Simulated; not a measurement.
# Se2Pt2BaGa2CaAl2, PBE: a self-consistent calculation at fixed positions

Program: an electronic-structure code (development build), plane waves with its own PAW datasets. The cell is a stack of two films. It was generated, and needn't be a real material.

## Input

Lengths are in Å, energies in eV and positions fractional. Keys for the starting density, mixing and convergence are left out.

```yaml
crystal:
  lattice:
    - [4.35352, 0.001514, 0.00024]
    - [0.001514, 4.344408, 0.001303]
    - [0.00073, 0.003969, 13.212327]
  atoms:
    - { symbol: Se, position: [0.097738, 0.075931, 0.348698] }
    - { symbol: Se, position: [0.137399, 0.08878, 0.059113] }
    - { symbol: Pt, position: [0.130096, 0.58279, 0.452138] }
    - { symbol: Pt, position: [0.637791, 0.088066, 0.453689] }
    - { symbol: Ba, position: [0.62717, 0.604872, 0.194125] }
    - { symbol: Ga, position: [0.860668, 0.555902, 0.815607] }
    - { symbol: Ga, position: [0.834446, 0.574272, 0.604476] }
    - { symbol: Ca, position: [0.345729, 0.062861, 0.711659] }
    - { symbol: Al, position: [0.308936, 0.558561, 0.934324] }
    - { symbol: Al, position: [0.828648, 0.076325, 0.925064] }
kpoints:
  mp_grid: { grid: [4, 4, 2], shift: [0.0, 0.0, 0.5] }
magnetization:
  spin_polarized: false
scf:
  occupations: { method: fermi_dirac }
  lower_state_search: "off"
hamiltonian:
  pseudopotentials: { kind: paw }
  xc: pbe
basis:
  ecutwfc: 420
```

## Result

- Free energy: -52394.9793 eV per cell, -5239.4979 eV per atom (its zero depends on the PAW datasets)
- Energy extrapolated to zero smearing: -52394.8647 eV per cell
- Valence electrons: 120
- k-points at the start of the run: 16
- Spin: not polarised

Electrons near each atom are the smooth valence density's integral over a sphere (radii in Å: Se 1.40, Pt 1.40, Ba 1.40, Ga 1.40, Ca 1.40, Al 1.40). The spheres may overlap, only waves up to 11 Å⁻¹ are summed, and the values aren't ionic charges.

| Atom | Electrons |
|---|---|
| Se 1 | 15.15 |
| Se 2 | 15.15 |
| Pt 3 | 16.89 |
| Pt 4 | 16.78 |
| Ba 5 | 7.34 |
| Ga 6 | 12.11 |
| Ga 7 | 11.90 |
| Ca 8 | 8.31 |
| Al 9 | 1.92 |
| Al 10 | 2.23 |

Long-wave Fourier components of the smooth valence density, as its integral over the cell times exp(-iG·r), in electrons:

| h k l | d, Å | Re | Im |
|---|---|---|---|
| 0 0 1 | 13.212 | -27.1 | -6.28 |
| 0 0 2 | 6.606 | 17.2 | 13.7 |
| 0 0 3 | 4.404 | -5.05 | -31.0 |
| 1 0 0 | 4.354 | 24.2 | -1.43 |
| 0 1 0 | 4.344 | 4.93 | -4.26 |
| 1 0 1 | 4.135 | -13.7 | -9.25 |
| 1 0 -1 | 4.135 | 13.0 | -3.99 |
| 0 1 1 | 4.128 | -3.57 | -20.9 |
| 0 1 -1 | 4.126 | 12.0 | 14.4 |
| 1 0 2 | 3.635 | 7.88 | 3.00 |
| 1 0 -2 | 3.635 | 2.97 | -13.0 |
| 0 1 2 | 3.631 | 9.01 | -0.27 |
| 0 1 -2 | 3.629 | 1.93 | -8.57 |
| 0 0 4 | 3.303 | -4.44 | -1.07 |

This state isn't known to be the ground state.
